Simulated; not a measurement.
# SiCo2Mn, PBE: a self-consistent calculation at fixed positions

Program: an electronic-structure code (development build), plane waves with its own PAW datasets. The cell matches entry 1539797 of the Crystallography Open Database, at 0.971 times its volume per atom.

## Input

Lengths are in Å, energies in eV and positions fractional. Keys for the starting density, mixing and convergence are left out.

```yaml
crystal:
  lattice:
    - [0.0, 2.782313, 2.782313]
    - [2.782313, 0.0, 2.782313]
    - [2.782313, 2.782313, 0.0]
  atoms:
    - { symbol: Si, position: [0.5, 0.5, 0.5] }
    - { symbol: Co, position: [0.25, 0.25, 0.25] }
    - { symbol: Co, position: [0.75, 0.75, 0.75] }
    - { symbol: Mn, position: [0.0, 0.0, 0.0] }
kpoints:
  mp_grid: { grid: [6, 6, 6], shift: [0.0, 0.0, 0.0] }
magnetization:
  spin_polarized: false
scf:
  occupations: { method: fermi_dirac }
  lower_state_search: "off"
hamiltonian:
  pseudopotentials: { kind: paw }
  xc: pbe
basis:
  ecutwfc: 420
```

## Result

- Free energy: -14787.3750 eV per cell, -3696.8438 eV per atom (its zero depends on the PAW datasets)
- Energy extrapolated to zero smearing: -14787.1893 eV per cell
- Valence electrons: 53
- k-points at the start of the run: 16
- Spin: not polarised

Electrons near each atom are the smooth valence density's integral over a sphere (radii in Å: Si 1.40, Co 1.39, Mn 1.40). The spheres may overlap, only waves up to 11 Å⁻¹ are summed, and the values aren't ionic charges.

| Atom | Electrons |
|---|---|
| Si 1 | 3.88 |
| Co 2 | 17.23 |
| Co 3 | 17.23 |
| Mn 4 | 15.03 |

Long-wave Fourier components of the smooth valence density, as its integral over the cell times exp(-iG·r), in electrons:

| h k l | d, Å | Re | Im |
|---|---|---|---|
| 0 0 1 | 3.213 | 9.57 | 0.00 |
| 0 1 0 | 3.213 | 9.57 | 0.00 |
| 1 0 0 | 3.213 | 9.57 | 0.00 |
| 1 1 1 | 3.213 | 9.57 | 0.00 |
| 0 1 1 | 2.782 | -13.5 | 0.00 |
| 1 0 1 | 2.782 | -13.5 | 0.00 |
| 1 1 0 | 2.782 | -13.5 | 0.00 |
| 0 1 -1 | 1.967 | 26.1 | 0.00 |
| 1 0 -1 | 1.967 | 26.1 | 0.00 |
| 1 1 2 | 1.967 | 26.1 | 0.00 |
| 1 2 1 | 1.967 | 26.1 | 0.00 |
| 1 -1 0 | 1.967 | 26.1 | 0.00 |
| 2 1 1 | 1.967 | 26.1 | 0.00 |
| 0 1 2 | 1.678 | 6.24 | 0.00 |

This state isn't known to be the ground state.
